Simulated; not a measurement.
# Rb2KF6Mo, PBE +U: a self-consistent calculation at fixed positions

Program: an electronic-structure code (development build), plane waves with its own PAW datasets. The cell is a known structure type with other elements put in, then strained and with its atoms displaced. It was generated, and needn't be a real material.

## Input

Lengths are in Å, energies in eV and positions fractional. Keys for the starting density, mixing and convergence are left out.

```yaml
crystal:
  lattice:
    - [0.011625, 4.628558, 4.599794]
    - [4.604349, 0.026093, 4.585325]
    - [4.629967, 4.639707, 0.000476]
  atoms:
    - { symbol: Rb, position: [0.265576, 0.243544, 0.242753] }
    - { symbol: Rb, position: [0.74619, 0.740899, 0.751139] }
    - { symbol: K, position: [0.5081, 0.489142, 0.499966] }
    - { symbol: F, position: [0.784896, 0.208218, 0.229819] }
    - { symbol: F, position: [0.221045, 0.783176, 0.218942] }
    - { symbol: F, position: [0.212265, 0.760862, 0.798646] }
    - { symbol: F, position: [0.788202, 0.233282, 0.769182] }
    - { symbol: F, position: [0.198968, 0.233189, 0.782954] }
    - { symbol: F, position: [0.779053, 0.781834, 0.224277] }
    - { symbol: Mo, position: [0.006001, 0.989653, 0.001087] }
kpoints:
  mp_grid: { grid: [4, 4, 4], shift: [0.0, 0.0, 0.0] }
magnetization:
  spin_polarized: true
scf:
  occupations: { method: fermi_dirac }
hamiltonian:
  pseudopotentials: { kind: paw }
  xc: pbe
  hubbard:
    projectors: atomic
    sites: [{ species: Mo, l: d, u: 4.52, j: 0.61 }]
    double_counting: amf
basis:
  ecutwfc: 420
```

## Result

- Free energy: -17889.4173 eV per cell, -1788.9417 eV per atom (its zero depends on the PAW datasets)
- Energy extrapolated to zero smearing: -17889.4173 eV per cell
- Valence electrons: 83
- k-points at the start of the run: 36
- Spin: collinear
- Total spin moment of the cell: about 1.0 μB

Electrons near each atom are the smooth valence density's integral over a sphere (radii in Å: Rb 1.40, K 1.40, F 0.96, Mo 1.40). The spheres may overlap, only waves up to 11 Å⁻¹ are summed, and the values aren't ionic charges. The spin moments are the program's own, from other spheres that don't overlap.

| Atom | Electrons | Spin moment, μB |
|---|---|---|
| Rb 1 | 7.43 | 0.00 |
| Rb 2 | 7.43 | 0.00 |
| K 3 | 7.89 | 0.00 |
| F 4 | 6.72 | 0.02 |
| F 5 | 6.73 | 0.02 |
| F 6 | 6.74 | 0.03 |
| F 7 | 6.71 | 0.02 |
| F 8 | 6.73 | 0.03 |
| F 9 | 6.74 | 0.02 |
| Mo 10 | 12.95 | 0.51 |

Eigenvalues of the Hubbard occupation matrices (spin up; spin down):

- Mo 10 4d: 0.19 0.41 0.42 0.99 0.99; 0.22 0.22 0.43 0.44 0.99

Long-wave Fourier components of the smooth valence density, as its integral over the cell times exp(-iG·r), in electrons:

| h k l | d, Å | Re | Im |
|---|---|---|---|
| 1 1 1 | 5.336 | 12.2 | 0.02 |
| 0 0 1 | 5.335 | 11.6 | -0.30 |
| 1 0 0 | 5.318 | 12.2 | 0.18 |
| 0 1 0 | 5.296 | 10.0 | 0.20 |
| 1 0 1 | 4.621 | 18.5 | -1.12 |
| 0 1 1 | 4.611 | 18.6 | -0.97 |
| 1 1 0 | 4.592 | 18.6 | 0.31 |
| 1 1 2 | 3.277 | 13.0 | 1.26 |
| 2 1 1 | 3.263 | 13.6 | -0.02 |
| 1 0 -1 | 3.259 | 13.5 | -3.81 |
| 0 1 -1 | 3.252 | 12.3 | 4.63 |
| 1 -1 0 | 3.251 | 12.7 | -0.24 |
| 1 2 1 | 3.249 | 12.6 | 0.07 |
| 2 1 2 | 2.792 | 0.43 | 0.22 |

This state isn't known to be the ground state.
